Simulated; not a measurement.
# Ti4Zr6Si6, a composed functional: a self-consistent calculation at fixed positions

Program: an electronic-structure code (development build), plane waves with its own PAW datasets. The cell is a known structure type with other elements put in, at an estimated volume. It was generated, and needn't be a real material.

## Input

Lengths are in Å, energies in eV and positions fractional. Keys for the starting density, mixing and convergence are left out.

```yaml
crystal:
  lattice:
    - [7.826117, 0.0, 0.0]
    - [-3.913058, 6.77762, 0.0]
    - [0.0, 0.0, 5.443057]
  atoms:
    - { symbol: Ti, position: [0.3333, 0.6667, 0.0] }
    - { symbol: Ti, position: [0.6666, 0.3333, 0.5] }
    - { symbol: Ti, position: [0.6667, 0.3333, 0.0] }
    - { symbol: Ti, position: [0.3334, 0.6667, 0.5] }
    - { symbol: Zr, position: [0.239, 0.0, 0.25] }
    - { symbol: Zr, position: [0.239, 0.239, 0.75] }
    - { symbol: Zr, position: [0.0, 0.239, 0.25] }
    - { symbol: Zr, position: [0.761, 0.0, 0.75] }
    - { symbol: Zr, position: [0.761, 0.761, 0.25] }
    - { symbol: Zr, position: [0.0, 0.761, 0.75] }
    - { symbol: Si, position: [0.61, 0.0, 0.25] }
    - { symbol: Si, position: [0.61, 0.61, 0.75] }
    - { symbol: Si, position: [0.0, 0.61, 0.25] }
    - { symbol: Si, position: [0.39, 0.0, 0.75] }
    - { symbol: Si, position: [0.39, 0.39, 0.25] }
    - { symbol: Si, position: [0.0, 0.39, 0.75] }
kpoints:
  mp_grid: { grid: [3, 3, 4], shift: [0.0, 0.0, 0.0] }
magnetization:
  spin_polarized: false
scf:
  occupations: { method: fermi_dirac }
  lower_state_search: "off"
hamiltonian:
  pseudopotentials: { kind: paw }
  xc: { exchange: rpbe, correlation: pbe }
basis:
  ecutwfc: 420
```

## Result

- Free energy: -39006.4358 eV per cell, -2437.9022 eV per atom (its zero depends on the PAW datasets)
- Energy extrapolated to zero smearing: -39006.2453 eV per cell
- Valence electrons: 144
- k-points at the start of the run: 14
- Spin: not polarised

Electrons near each atom are the smooth valence density's integral over a sphere (radii in Å: Ti 1.40, Zr 1.40, Si 1.40). The spheres may overlap, only waves up to 11 Å⁻¹ are summed, and the values aren't ionic charges.

| Atom | Electrons |
|---|---|
| Ti 1 | 10.91 |
| Ti 2 | 10.91 |
| Ti 3 | 10.91 |
| Ti 4 | 10.91 |
| Zr 5 | 10.07 |
| Zr 6 | 10.07 |
| Zr 7 | 10.07 |
| Zr 8 | 10.07 |
| Zr 9 | 10.07 |
| Zr 10 | 10.07 |
| Si 11 | 3.53 |
| Si 12 | 3.52 |
| Si 13 | 3.52 |
| Si 14 | 3.53 |
| Si 15 | 3.52 |
| Si 16 | 3.52 |

Long-wave Fourier components of the smooth valence density, as its integral over the cell times exp(-iG·r), in electrons:

| h k l | d, Å | Re | Im |
|---|---|---|---|
| 0 1 0 | 6.778 | -1.52 | 0.00 |
| 1 0 0 | 6.778 | -1.53 | 0.00 |
| 1 -1 0 | 6.778 | -1.53 | 0.00 |
| 1 1 0 | 3.913 | 16.6 | 0.00 |
| 1 -2 0 | 3.913 | 16.6 | 0.00 |
| 2 -1 0 | 3.913 | 16.6 | 0.00 |
| 0 2 0 | 3.389 | -25.5 | 0.00 |
| 2 0 0 | 3.389 | -25.4 | 0.00 |
| 2 -2 0 | 3.389 | -25.4 | 0.00 |
| 1 1 1 | 3.177 | -17.5 | 0.00 |
| 1 1 -1 | 3.177 | 17.5 | 0.00 |
| 1 -2 1 | 3.177 | -17.5 | 0.00 |
| 1 -2 -1 | 3.177 | 17.5 | 0.00 |
| 2 -1 1 | 3.177 | 17.5 | 0.00 |

This state isn't known to be the ground state.
